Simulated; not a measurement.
# SeCr, HSE06: a self-consistent calculation at fixed positions

Program: an electronic-structure code (development build), plane waves with its own PAW datasets. The cell is a known structure type with other elements put in, at an estimated volume. It was generated, and needn't be a real material.

## Input

Lengths are in Å, energies in eV and positions fractional. Keys for the starting density, mixing and convergence are left out.

```yaml
crystal:
  lattice:
    - [3.205294, 0.0, 0.0]
    - [0.0, 3.205294, 0.0]
    - [0.0, 0.0, 3.205294]
  atoms:
    - { symbol: Se, position: [0.5, 0.5, 0.5] }
    - { symbol: Cr, position: [0.0, 0.0, 0.0] }
kpoints:
  mp_grid: { grid: [4, 4, 4], shift: [0, 0, 0] }
magnetization:
  spin_polarized: false
scf:
  occupations: { method: fermi_dirac, width: 0.0795 }
hamiltonian:
  pseudopotentials: { kind: paw }
  xc: hse06
basis:
  ecutwfc: 420
```

## Result

The hybrid ran on the mesh above. Its free energy and density were then corrected to a 6×6×6 mesh, by adding the change that a PBE run showed between the two meshes.

- Free energy: -8845.3748 eV per cell, -4422.6874 eV per atom (its zero depends on the PAW datasets)
- Valence electrons: 30
- k-points at the start of the run: 10
- Spin: not polarised

Electrons near each atom are the smooth valence density's integral over a sphere (radii in Å: Se 1.40, Cr 1.40). The spheres may overlap, only waves up to 11 Å⁻¹ are summed, and the values aren't ionic charges.

| Atom | Electrons |
|---|---|
| Se 1 | 15.23 |
| Cr 2 | 12.99 |

Long-wave Fourier components of the smooth valence density, as the integral over the cell of the density times exp(-iG·r), in electrons:

| h k l | d, Å | Re | Im |
|---|---|---|---|
| 0 0 1 | 3.205 | -1.63 | 0.00 |
| 0 1 0 | 3.205 | -1.63 | 0.00 |
| 1 0 0 | 3.205 | -1.63 | 0.00 |
| 0 1 1 | 2.267 | 16.3 | 0.00 |
| 0 1 -1 | 2.267 | 16.3 | 0.00 |
| 1 0 1 | 2.267 | 16.3 | 0.00 |
| 1 0 -1 | 2.267 | 16.3 | 0.00 |
| 1 1 0 | 2.267 | 16.3 | 0.00 |
| 1 -1 0 | 2.267 | 16.3 | 0.00 |
| 1 1 1 | 1.851 | -1.15 | 0.00 |
| 1 1 -1 | 1.851 | -1.15 | 0.00 |
| 1 -1 1 | 1.851 | -1.15 | 0.00 |
| 1 -1 -1 | 1.851 | -1.15 | 0.00 |
| 0 0 2 | 1.603 | 11.3 | 0.00 |

This state isn't known to be the ground state. Spin polarisation was switched off, and a magnetic state may lie much lower.
